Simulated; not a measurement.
# S4Sb4Br4, a composed functional: a self-consistent calculation at fixed positions

Program: an electronic-structure code (development build), plane waves with its own PAW datasets. The cell is a known structure type with other elements put in, at an estimated volume. It was generated, and needn't be a real material.

## Input

Lengths are in Å, energies in eV and positions fractional. Keys for the starting density, mixing and convergence are left out.

```yaml
crystal:
  lattice:
    - [8.077106, 0.0, 0.0]
    - [0.0, 9.608807, 0.0]
    - [0.0, 0.0, 3.957687]
  atoms:
    - { symbol: S, position: [0.835, 0.06, 0.25] }
    - { symbol: S, position: [0.165, 0.94, 0.75] }
    - { symbol: S, position: [0.335, 0.44, 0.25] }
    - { symbol: S, position: [0.665, 0.56, 0.75] }
    - { symbol: Sb, position: [0.118, 0.13, 0.25] }
    - { symbol: Sb, position: [0.882, 0.87, 0.75] }
    - { symbol: Sb, position: [0.618, 0.37, 0.25] }
    - { symbol: Sb, position: [0.382, 0.63, 0.75] }
    - { symbol: Br, position: [0.515, 0.825, 0.25] }
    - { symbol: Br, position: [0.485, 0.175, 0.75] }
    - { symbol: Br, position: [0.015, 0.675, 0.25] }
    - { symbol: Br, position: [0.985, 0.325, 0.75] }
kpoints:
  mp_grid: { grid: [3, 2, 5], shift: [0.0, 0.0, 0.0] }
magnetization:
  spin_polarized: false
scf:
  occupations: { method: fermi_dirac }
  lower_state_search: "off"
hamiltonian:
  pseudopotentials: { kind: paw }
  xc:
    exchange: { pbe: { weight: 1.0, kappa: 1.151, mu: 0.2611 } }
    correlation: pbesol
basis:
  ecutwfc: 420
```

## Result

- Free energy: -41080.4710 eV per cell, -3423.3726 eV per atom (its zero depends on the PAW datasets)
- Energy extrapolated to zero smearing: -41080.4709 eV per cell
- Valence electrons: 112
- k-points at the start of the run: 12
- Spin: not polarised

Electrons near each atom are the smooth valence density's integral over a sphere (radii in Å: S 1.32, Sb 1.40, Br 1.40). The spheres may overlap, only waves up to 11 Å⁻¹ are summed, and the values aren't ionic charges.

| Atom | Electrons |
|---|---|
| S 1 | 5.37 |
| S 2 | 5.37 |
| S 3 | 5.37 |
| S 4 | 5.37 |
| Sb 5 | 12.94 |
| Sb 6 | 12.94 |
| Sb 7 | 12.94 |
| Sb 8 | 12.94 |
| Br 9 | 6.06 |
| Br 10 | 6.06 |
| Br 11 | 6.06 |
| Br 12 | 6.06 |

Long-wave Fourier components of the smooth valence density, as its integral over the cell times exp(-iG·r), in electrons:

| h k l | d, Å | Re | Im |
|---|---|---|---|
| 1 1 0 | 6.183 | 24.8 | 0.00 |
| 1 -1 0 | 6.183 | 24.8 | 0.00 |
| 0 2 0 | 4.804 | -2.00 | 0.00 |
| 1 2 0 | 4.129 | -21.3 | 0.00 |
| 1 -2 0 | 4.129 | 21.3 | 0.00 |
| 2 0 0 | 4.039 | 13.3 | 0.00 |
| 2 1 0 | 3.723 | -22.5 | 0.00 |
| 2 -1 0 | 3.723 | 22.5 | 0.00 |
| 0 1 1 | 3.659 | -20.7 | 0.00 |
| 0 1 -1 | 3.659 | 20.7 | 0.00 |
| 1 1 1 | 3.333 | -7.18 | 0.00 |
| 1 1 -1 | 3.333 | 7.18 | 0.00 |
| 1 -1 1 | 3.333 | -7.18 | 0.00 |
| 1 -1 -1 | 3.333 | 7.18 | 0.00 |

This state isn't known to be the ground state.
